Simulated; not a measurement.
# Ba2Sb2Li2, PBE: a self-consistent calculation at fixed positions

Program: an electronic-structure code (development build), plane waves with its own PAW datasets. The cell matches entry 2200086 of the Crystallography Open Database, at 1.039 times its volume per atom.

## Input

Lengths are in Å, energies in eV and positions fractional. Keys for the starting density, mixing and convergence are left out.

```yaml
crystal:
  lattice:
    - [4.961264, 0.0, 0.0]
    - [-2.480632, 4.296585, 0.0]
    - [0.0, 0.0, 9.130054]
  atoms:
    - { symbol: Ba, position: [0.0, 0.0, 0.0] }
    - { symbol: Ba, position: [0.0, 0.0, 0.5] }
    - { symbol: Sb, position: [0.6667, 0.3333, 0.25] }
    - { symbol: Sb, position: [0.3334, 0.6667, 0.75] }
    - { symbol: Li, position: [0.3333, 0.6667, 0.25] }
    - { symbol: Li, position: [0.6666, 0.3333, 0.75] }
kpoints:
  mp_grid: { grid: [4, 4, 2], shift: [0.0, 0.0, 0.0] }
magnetization:
  spin_polarized: false
scf:
  occupations: { method: fermi_dirac }
  lower_state_search: "off"
hamiltonian:
  pseudopotentials: { kind: paw }
  xc: pbe
basis:
  ecutwfc: 420
```

## Result

- Free energy: -25283.1962 eV per cell, -4213.8660 eV per atom (its zero depends on the PAW datasets)
- Energy extrapolated to zero smearing: -25283.1938 eV per cell
- Valence electrons: 56
- k-points at the start of the run: 14
- Spin: not polarised

Electrons near each atom are the smooth valence density's integral over a sphere (radii in Å: Ba 1.40, Sb 1.40, Li 1.40). The spheres may overlap, only waves up to 11 Å⁻¹ are summed, and the values aren't ionic charges.

| Atom | Electrons |
|---|---|
| Ba 1 | 7.35 |
| Ba 2 | 7.35 |
| Sb 3 | 13.17 |
| Sb 4 | 13.17 |
| Li 5 | 2.60 |
| Li 6 | 2.60 |

Long-wave Fourier components of the smooth valence density, as its integral over the cell times exp(-iG·r), in electrons:

| h k l | d, Å | Re | Im |
|---|---|---|---|
| 0 0 2 | 4.565 | -16.3 | 0.00 |
| 0 1 0 | 4.297 | -2.48 | 0.00 |
| 1 0 0 | 4.297 | -2.48 | 0.00 |
| 1 -1 0 | 4.297 | -2.48 | 0.00 |
| 0 1 1 | 3.888 | -15.1 | 0.00 |
| 0 1 -1 | 3.888 | 15.1 | 0.00 |
| 1 0 1 | 3.888 | 15.1 | -0.01 |
| 1 0 -1 | 3.888 | -15.1 | 0.01 |
| 1 -1 1 | 3.888 | -15.1 | 0.01 |
| 1 -1 -1 | 3.888 | 15.1 | -0.01 |
| 0 1 2 | 3.129 | 18.4 | 0.00 |
| 0 1 -2 | 3.129 | 18.4 | 0.00 |
| 1 0 2 | 3.129 | 18.5 | 0.00 |
| 1 0 -2 | 3.129 | 18.5 | 0.00 |

This state isn't known to be the ground state.
